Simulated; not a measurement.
# Sr2MoFeO6, a composed functional: a self-consistent calculation at fixed positions

Program: an electronic-structure code (development build), plane waves with its own PAW datasets. The cell is strained, with displaced atoms. It was generated, and needn't be a real material.

## Input

Lengths are in Å, energies in eV and positions fractional. Keys for the starting density, mixing and convergence are left out.

```yaml
crystal:
  lattice:
    - [0.105184, 5.579868, -0.09065]
    - [5.758891, 0.105184, -0.012496]
    - [2.940903, 2.90684, -4.090787]
  atoms:
    - { symbol: Sr, position: [0.722925, 0.25089, 0.539404] }
    - { symbol: Sr, position: [0.253318, 0.768226, 0.490103] }
    - { symbol: Mo, position: [0.499977, 0.47602, 0.008899] }
    - { symbol: Fe, position: [0.967664, 0.990168, 0.014785] }
    - { symbol: O, position: [0.223822, 0.249883, 0.538659] }
    - { symbol: O, position: [0.747959, 0.737776, 0.497379] }
    - { symbol: O, position: [0.262074, 0.254791, 0.996351] }
    - { symbol: O, position: [0.244226, 0.707701, 0.02193] }
    - { symbol: O, position: [0.766114, 0.756674, 0.004388] }
    - { symbol: O, position: [0.768419, 0.224752, 0.00668] }
kpoints:
  mp_grid: { grid: [4, 4, 5], shift: [0.5, 0.0, 0.5] }
magnetization:
  spin_polarized: false
scf:
  occupations: { method: fermi_dirac }
  lower_state_search: "off"
hamiltonian:
  pseudopotentials: { kind: paw }
  xc: { exchange: r2scan, correlation: pbesol }
basis:
  ecutwfc: 500
```

## Result

- Free energy: -20015.8700 eV per cell, -2001.5870 eV per atom (its zero depends on the PAW datasets)
- Energy extrapolated to zero smearing: -20015.8430 eV per cell
- Valence electrons: 86
- k-points at the start of the run: 40
- Spin: not polarised

Electrons near each atom are the smooth valence density's integral over a sphere (radii in Å: Sr 1.40, Mo 1.40, Fe 1.40, O 0.95). The spheres may overlap, only waves up to 11 Å⁻¹ are summed, and the values aren't ionic charges.

| Atom | Electrons |
|---|---|
| Sr 1 | 7.99 |
| Sr 2 | 7.99 |
| Mo 3 | 12.91 |
| Fe 4 | 16.89 |
| O 5 | 5.70 |
| O 6 | 5.72 |
| O 7 | 5.73 |
| O 8 | 5.72 |
| O 9 | 5.72 |
| O 10 | 5.80 |

Long-wave Fourier components of the smooth valence density, as the integral over the cell of the density times exp(-iG·r), in electrons:

| h k l | d, Å | Re | Im |
|---|---|---|---|
| 0 1 1 | 4.695 | 6.67 | -1.68 |
| 0 1 0 | 4.679 | 3.07 | -0.86 |
| 1 0 1 | 4.658 | 3.58 | 2.00 |
| 1 0 0 | 4.521 | 3.43 | 2.63 |
| 1 1 1 | 4.081 | 20.3 | 6.48 |
| 0 0 1 | 4.038 | 20.7 | -0.38 |
| 1 -1 0 | 3.932 | 20.6 | 1.32 |
| 1 1 2 | 2.908 | 18.3 | 1.65 |
| 0 2 1 | 2.878 | 18.1 | -2.33 |
| 1 -1 1 | 2.846 | 18.2 | 2.49 |
| 1 1 0 | 2.834 | 17.2 | 5.55 |
| 1 -1 -1 | 2.789 | 17.3 | 3.34 |
| 2 0 1 | 2.787 | 17.3 | 7.03 |
| 1 2 2 | 2.485 | 4.11 | 0.22 |

This state isn't known to be the ground state. Spin polarisation was switched off, and a magnetic state may lie much lower.
